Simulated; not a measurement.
# Te2U2O2, a composed functional: a self-consistent calculation at fixed positions

Program: an electronic-structure code (development build), plane waves with its own PAW datasets. The cell matches entry 1535734 of the Crystallography Open Database, at 1.047 times its volume per atom.

## Input

Lengths are in Å, energies in eV and positions fractional. Keys for the starting density, mixing and convergence are left out.

```yaml
crystal:
  lattice:
    - [4.073553, 0.0, 0.0]
    - [0.0, 4.073553, 0.0]
    - [0.0, 0.0, 7.616083]
  atoms:
    - { symbol: Te, position: [0.0, 0.5, 0.635] }
    - { symbol: Te, position: [0.5, 0.0, 0.365] }
    - { symbol: U, position: [0.0, 0.5, 0.17], spin: 2.0 }
    - { symbol: U, position: [0.5, 0.0, 0.83], spin: 2.0 }
    - { symbol: O, position: [0.0, 0.0, 0.0] }
    - { symbol: O, position: [0.5, 0.5, 0.0] }
kpoints:
  mp_grid: { grid: [5, 5, 3], shift: [0, 0, 0] }
magnetization:
  spin_polarized: true
scf:
  occupations: { method: fermi_dirac, width: 0.0197 }
hamiltonian:
  pseudopotentials: { kind: paw }
  xc:
    exchange: pbe
    correlation: pbe
    exx: { coeff: 0.39, omega: 0.203 }
basis:
  ecutwfc: 420
```

## Result

- Free energy: -43298.3472 eV per cell, -7216.3912 eV per atom (its zero depends on the PAW datasets)
- Energy extrapolated to zero smearing: -43298.3472 eV per cell
- Valence electrons: 72
- k-points at the start of the run: 12
- Spin: collinear
- Total spin moment of the cell: about 4.0 μB

Electrons near each atom are the smooth valence density's integral over a sphere (radii in Å: Te 1.40, U 1.40, O 0.95). The spheres may overlap, only waves up to 11 Å⁻¹ are summed, and the values aren't ionic charges. The spin moments are the program's own, from other spheres that don't overlap.

| Atom | Electrons | Spin moment, μB |
|---|---|---|
| Te 1 | 14.24 | -0.07 |
| Te 2 | 14.24 | -0.07 |
| U 3 | 10.63 | 1.79 |
| U 4 | 10.63 | 1.79 |
| O 5 | 5.76 | -0.03 |
| O 6 | 5.76 | -0.03 |

Long-wave Fourier components of the smooth valence density, as the integral over the cell of the density times exp(-iG·r), in electrons:

| h k l | d, Å | Re | Im |
|---|---|---|---|
| 0 0 1 | 7.616 | 3.50 | 0.00 |
| 0 0 2 | 3.808 | -0.82 | 0.00 |
| 0 1 1 | 3.592 | 0.00 | -4.18 |
| 0 1 -1 | 3.592 | 0.00 | 4.18 |
| 1 0 1 | 3.592 | 0.00 | 4.18 |
| 1 0 -1 | 3.592 | 0.00 | -4.18 |
| 1 1 0 | 2.880 | -19.4 | 0.00 |
| 1 -1 0 | 2.880 | -19.4 | 0.00 |
| 0 1 2 | 2.782 | 0.00 | 25.3 |
| 0 1 -2 | 2.782 | 0.00 | -25.3 |
| 1 0 2 | 2.782 | 0.00 | -25.3 |
| 1 0 -2 | 2.782 | 0.00 | 25.3 |
| 1 1 1 | 2.694 | 15.4 | 0.00 |
| 1 1 -1 | 2.694 | 15.4 | 0.00 |

This state isn't known to be the ground state. An open f shell has many self-consistent states, and a run often ends in a higher one.
